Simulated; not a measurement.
# Hg2P2O8Se2, r2SCAN: a self-consistent calculation at fixed positions

Program: an electronic-structure code (development build), plane waves with its own PAW datasets. The cell is a slab in vacuum. It was generated, and needn't be a real material.

## Input

Lengths are in Å, energies in eV and positions fractional. Keys for the starting density, mixing and convergence are left out.

```yaml
crystal:
  lattice:
    - [8.245842, 0.0, 0.0]
    - [-0.014079, 4.66101, 0.0]
    - [0.0, 0.0, 21.28226583]
  atoms:
    - { symbol: Hg, position: [0.175978, 0.523974, 0.43991908] }
    - { symbol: Hg, position: [0.821955, 0.960991, 0.55551966] }
    - { symbol: P, position: [0.265688, 0.028533, 0.55481261] }
    - { symbol: P, position: [0.74797, 0.474985, 0.44459683] }
    - { symbol: O, position: [0.142245, 0.145408, 0.51411017] }
    - { symbol: O, position: [0.851421, 0.299142, 0.40335492] }
    - { symbol: O, position: [0.150869, 0.800854, 0.59789909] }
    - { symbol: O, position: [0.868472, 0.679264, 0.48955092] }
    - { symbol: O, position: [0.371505, 0.140993, 0.60060644] }
    - { symbol: O, position: [0.619633, 0.700401, 0.39939356] }
    - { symbol: O, position: [0.380147, 0.789023, 0.51617152] }
    - { symbol: O, position: [0.647501, 0.307205, 0.47934385] }
    - { symbol: Se, position: [0.51888, 0.457062, 0.55893905] }
    - { symbol: Se, position: [0.507656, 0.98315, 0.44627195] }
kpoints:
  mp_grid: { grid: [3, 4, 1], shift: [0.0, 0.5, 0.0] }
magnetization:
  spin_polarized: false
scf:
  occupations: { method: fermi_dirac }
  lower_state_search: "off"
hamiltonian:
  pseudopotentials: { kind: paw }
  xc: r2scan
efield:
  axis: 3
  dipole_correction: true
basis:
  ecutwfc: 500
```

## Result

- Free energy: -44663.7393 eV per cell, -3190.2671 eV per atom (its zero depends on the PAW datasets)
- Energy extrapolated to zero smearing: -44663.6164 eV per cell
- Valence electrons: 130
- k-points at the start of the run: 6
- Spin: not polarised

Electrons near each atom are the smooth valence density's integral over a sphere (radii in Å: Hg 1.40, P 1.39, O 0.95, Se 1.40). The spheres may overlap, only waves up to 11 Å⁻¹ are summed, and the values aren't ionic charges.

| Atom | Electrons |
|---|---|
| Hg 1 | 18.37 |
| Hg 2 | 18.53 |
| P 3 | 9.76 |
| P 4 | 9.67 |
| O 5 | 5.94 |
| O 6 | 5.87 |
| O 7 | 5.60 |
| O 8 | 5.80 |
| O 9 | 5.98 |
| O 10 | 5.66 |
| O 11 | 5.78 |
| O 12 | 6.19 |
| Se 13 | 14.79 |
| Se 14 | 15.10 |

Long-wave Fourier components of the smooth valence density, as its integral over the cell times exp(-iG·r), in electrons:

| h k l | d, Å | Re | Im |
|---|---|---|---|
| 0 0 1 | 21.282 | -119 | -0.04 |
| 0 0 2 | 10.641 | 89.2 | 0.09 |
| 1 0 0 | 8.246 | -15.0 | 2.65 |
| 1 0 1 | 7.689 | 16.4 | -3.37 |
| 1 0 -1 | 7.689 | 11.1 | -2.03 |
| 0 0 3 | 7.094 | -49.9 | -0.12 |
| 1 0 2 | 6.518 | -12.9 | 3.87 |
| 1 0 -2 | 6.518 | -7.77 | 1.69 |
| 1 0 3 | 5.378 | 4.23 | -3.82 |
| 1 0 -3 | 5.378 | 7.04 | -1.66 |
| 0 0 4 | 5.321 | 12.1 | 0.13 |
| 0 1 0 | 4.661 | 2.23 | 4.85 |
| 0 1 1 | 4.553 | -1.85 | 5.39 |
| 0 1 -1 | 4.553 | -2.49 | -14.3 |

This state isn't known to be the ground state.
